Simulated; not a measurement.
# UO2, PBEsol +U with spin-orbit coupling: a self-consistent calculation at fixed positions

Program: an electronic-structure code (development build), plane waves with its own PAW datasets. The cell is a known structure type with other elements put in, at an estimated volume. It was generated, and needn't be a real material.

## Input

Lengths are in Å, energies in eV and positions fractional. Keys for the starting density, mixing and convergence are left out.

```yaml
crystal:
  lattice:
    - [0.0, 2.76338053, 2.76338053]
    - [2.76338053, 0.0, 2.76338053]
    - [2.76338053, 2.76338053, 0.0]
  atoms:
    - { symbol: U, position: [0.0, 0.0, 0.0] }
    - { symbol: O, position: [0.25, 0.25, 0.25] }
    - { symbol: O, position: [0.75, 0.75, 0.75] }
kpoints:
  mp_grid: { grid: [6, 6, 6], shift: [0.0, 0.0, 0.0] }
magnetization:
  noncollinear: true
  spin_orbit: true
scf:
  occupations: { method: fermi_dirac }
hamiltonian:
  pseudopotentials: { kind: paw_fr }
  xc: pbesol
  hubbard:
    projectors: all-electron-ortho-atomic
    sites: [{ species: U, l: f, u: 2.69, j: 0.57 }]
basis:
  ecutwfc: 420
```

## Result

- Free energy: -15113.9443 eV per cell, -5037.9814 eV per atom (its zero depends on the PAW datasets)
- Energy extrapolated to zero smearing: -15113.9314 eV per cell
- Valence electrons: 26
- k-points at the start of the run: 112 (the crystal's symmetry wasn't imposed)
- Spin: spinor wavefunctions, with every site's spin moment under 0.01 μB

Electrons near each atom are the smooth valence density's integral over a sphere (radii in Å: U 1.40, O 0.95). The spheres may overlap, only waves up to 11 Å⁻¹ are summed, and the values aren't ionic charges.

| Atom | Electrons |
|---|---|
| U 1 | 10.83 |
| O 2 | 5.70 |
| O 3 | 5.70 |

Eigenvalues of the Hubbard occupation matrices (spin and orbital together):

- U 1 5f: 0.04 0.04 0.04 0.04 0.04 0.04 0.05 0.05 0.12 0.12 0.14 0.14 0.93 0.93

Long-wave Fourier components of the smooth valence density, as the integral over the cell of the density times exp(-iG·r), in electrons:

| h k l | d, Å | Re | Im |
|---|---|---|---|
| 0 0 1 | 3.191 | 6.07 | 0.00 |
| 0 1 0 | 3.191 | 6.05 | 0.00 |
| 1 0 0 | 3.191 | 6.05 | 0.00 |
| 1 1 1 | 3.191 | 6.05 | 0.00 |
| 0 1 1 | 2.763 | -3.78 | 0.00 |
| 1 0 1 | 2.763 | -3.78 | 0.00 |
| 1 1 0 | 2.763 | -3.78 | 0.00 |
| 1 2 1 | 1.954 | 7.76 | 0.00 |
| 2 1 1 | 1.954 | 7.76 | 0.00 |
| 0 1 -1 | 1.954 | 7.75 | 0.00 |
| 1 0 -1 | 1.954 | 7.75 | 0.00 |
| 1 1 2 | 1.954 | 7.75 | 0.00 |
| 1 -1 0 | 1.954 | 7.76 | 0.00 |
| 0 1 2 | 1.666 | 0.88 | 0.00 |

A later search on this cell and these settings reached a state 406 meV per atom lower, so the state above isn't the ground state. An open f shell has many self-consistent states, and a run often ends in a higher one.
